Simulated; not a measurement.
# Sn2Er2Pt4, PBE: a self-consistent calculation at fixed positions

Program: an electronic-structure code (development build), plane waves with its own PAW datasets. The cell matches entry 1524782 of the Crystallography Open Database, at 0.960 times its volume per atom.

## Input

Lengths are in Å, energies in eV and positions fractional. Keys for the starting density, mixing and convergence are left out.

```yaml
crystal:
  lattice:
    - [4.43727434, 0.0, 0.0]
    - [-2.21863717, 3.84279006, 0.0]
    - [0.0, 0.0, 8.81831821]
  atoms:
    - { symbol: Sn, position: [0.0, 0.0, 0.0] }
    - { symbol: Sn, position: [0.0, 0.0, 0.5] }
    - { symbol: Er, position: [0.3333, 0.6667, 0.25] }
    - { symbol: Er, position: [0.6666, 0.3333, 0.75] }
    - { symbol: Pt, position: [0.3333, 0.6667, 0.59] }
    - { symbol: Pt, position: [0.6666, 0.3333, 0.09] }
    - { symbol: Pt, position: [0.3333, 0.6667, 0.91] }
    - { symbol: Pt, position: [0.6667, 0.3334, 0.41] }
kpoints:
  mp_grid: { grid: [5, 5, 2], shift: [0.0, 0.0, 0.0] }
magnetization:
  spin_polarized: true
scf:
  occupations: { method: fermi_dirac }
hamiltonian:
  pseudopotentials: { kind: paw }
  xc: pbe
basis:
  ecutwfc: 420
```

## Result

- Free energy: -86321.8297 eV per cell, -10790.2287 eV per atom (its zero depends on the PAW datasets)
- Energy extrapolated to zero smearing: -86321.6844 eV per cell
- Valence electrons: 144
- k-points at the start of the run: 26
- Spin: collinear
- Total spin moment of the cell: about 5.5 μB

Electrons near each atom are the smooth valence density's integral over a sphere (radii in Å: Sn 1.40, Er 1.40, Pt 1.40). The spheres may overlap, only waves up to 11 Å⁻¹ are summed, and the values aren't ionic charges. The spin moments are the program's own, from other spheres that don't overlap.

| Atom | Electrons | Spin moment, μB |
|---|---|---|
| Sn 1 | 12.54 | 0.00 |
| Sn 2 | 12.54 | 0.00 |
| Er 3 | 20.06 | 2.68 |
| Er 4 | 20.06 | 2.68 |
| Pt 5 | 17.18 | 0.01 |
| Pt 6 | 17.18 | 0.01 |
| Pt 7 | 17.18 | 0.01 |
| Pt 8 | 17.18 | 0.01 |

Long-wave Fourier components of the smooth valence density, as its integral over the cell times exp(-iG·r), in electrons:

| h k l | d, Å | Re | Im |
|---|---|---|---|
| 0 0 2 | 4.409 | 9.82 | 0.00 |
| 1 0 0 | 3.843 | -23.4 | -0.01 |
| 1 -1 0 | 3.843 | -23.4 | -0.01 |
| 0 1 0 | 3.843 | -23.4 | 0.00 |
| 1 0 1 | 3.523 | -4.50 | -0.01 |
| 1 0 -1 | 3.523 | 4.49 | 0.00 |
| 1 -1 1 | 3.523 | 4.50 | 0.00 |
| 1 -1 -1 | 3.523 | -4.50 | 0.00 |
| 0 1 1 | 3.523 | 4.51 | 0.00 |
| 0 1 -1 | 3.523 | -4.49 | -0.01 |
| 1 0 2 | 2.897 | 21.0 | 0.01 |
| 1 0 -2 | 2.897 | 21.0 | 0.00 |
| 1 -1 2 | 2.897 | 21.0 | 0.00 |
| 1 -1 -2 | 2.897 | 21.0 | 0.00 |

This state isn't known to be the ground state. An open f shell has many self-consistent states, and a run often ends in a higher one.
